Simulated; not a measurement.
# Cr2Se2, PBE +U: a self-consistent calculation at fixed positions

Program: an electronic-structure code (development build), plane waves with its own PAW datasets. The cell is a known structure type with other elements put in, at an estimated volume. It was generated, and needn't be a real material.

## Input

Lengths are in Å, energies in eV and positions fractional. Keys for the starting density, mixing and convergence are left out.

```yaml
crystal:
  lattice:
    - [5.30947341, 2.65473671, 2.65473671]
    - [2.65473671, 5.30947341, 2.65473671]
    - [2.65473671, 2.65473671, 5.30947341]
  atoms:
    - { symbol: Cr, position: [0.0, 0.0, 0.0], spin: -3.0 }
    - { symbol: Cr, position: [0.5, 0.5, 0.5], spin: -3.0 }
    - { symbol: Se, position: [0.25, 0.25, 0.25], spin: 0.6 }
    - { symbol: Se, position: [0.75, 0.75, 0.75], spin: 0.6 }
kpoints:
  mp_grid: { grid: [6, 6, 6], shift: [0.5, 0.5, 0.5] }
magnetization:
  spin_polarized: true
scf:
  occupations: { method: fermi_dirac }
  lower_state_search: "off"
hamiltonian:
  pseudopotentials: { kind: paw }
  xc: pbe
  hubbard:
    projectors: all-electron-ortho-atomic
    sites: [{ species: Cr, l: d, u_eff: 5.79 }]
basis:
  ecutwfc: 420
```

## Result

- Free energy: -17690.5872 eV per cell, -4422.6468 eV per atom (its zero depends on the PAW datasets)
- Valence electrons: 60
- Spin: collinear
- Total spin moment of the cell: about -8.0 μB

Electrons near each atom are the smooth valence density's integral over a sphere (radii in Å: Cr 1.40, Se 1.40). The spheres may overlap, only waves up to 11 Å⁻¹ are summed, and the values aren't ionic charges. The spin moments are the program's own, from other spheres that don't overlap.

| Atom | Electrons | Spin moment, μB |
|---|---|---|
| Cr 1 | 13.10 | -3.90 |
| Cr 2 | 13.10 | -3.90 |
| Se 3 | 15.22 | 0.31 |
| Se 4 | 15.22 | 0.31 |

Long-wave Fourier components of the smooth valence density, as the integral over the cell of the density times exp(-iG·r), in electrons:

| h k l | d, Å | Re | Im |
|---|---|---|---|
| 2 2 2 | 3.065 | -3.03 | 0.00 |
| 1 0 1 | 3.065 | -3.03 | 0.00 |
| 1 1 0 | 3.065 | -3.03 | 0.00 |
| 0 1 1 | 3.065 | -3.03 | 0.00 |
| 1 2 1 | 2.655 | 37.3 | 0.00 |
| 1 1 2 | 2.655 | 37.3 | 0.00 |
| 2 1 1 | 2.655 | 37.3 | 0.00 |
| 3 3 2 | 1.877 | 27.1 | 0.00 |
| 2 3 3 | 1.877 | 27.1 | 0.00 |
| 3 2 3 | 1.877 | 27.1 | 0.00 |
| 0 1 -1 | 1.877 | 27.1 | 0.00 |
| 1 0 -1 | 1.877 | 27.1 | 0.00 |
| 1 -1 0 | 1.877 | 27.1 | 0.00 |
| 4 3 3 | 1.601 | -1.96 | 0.00 |

This state isn't known to be the ground state.
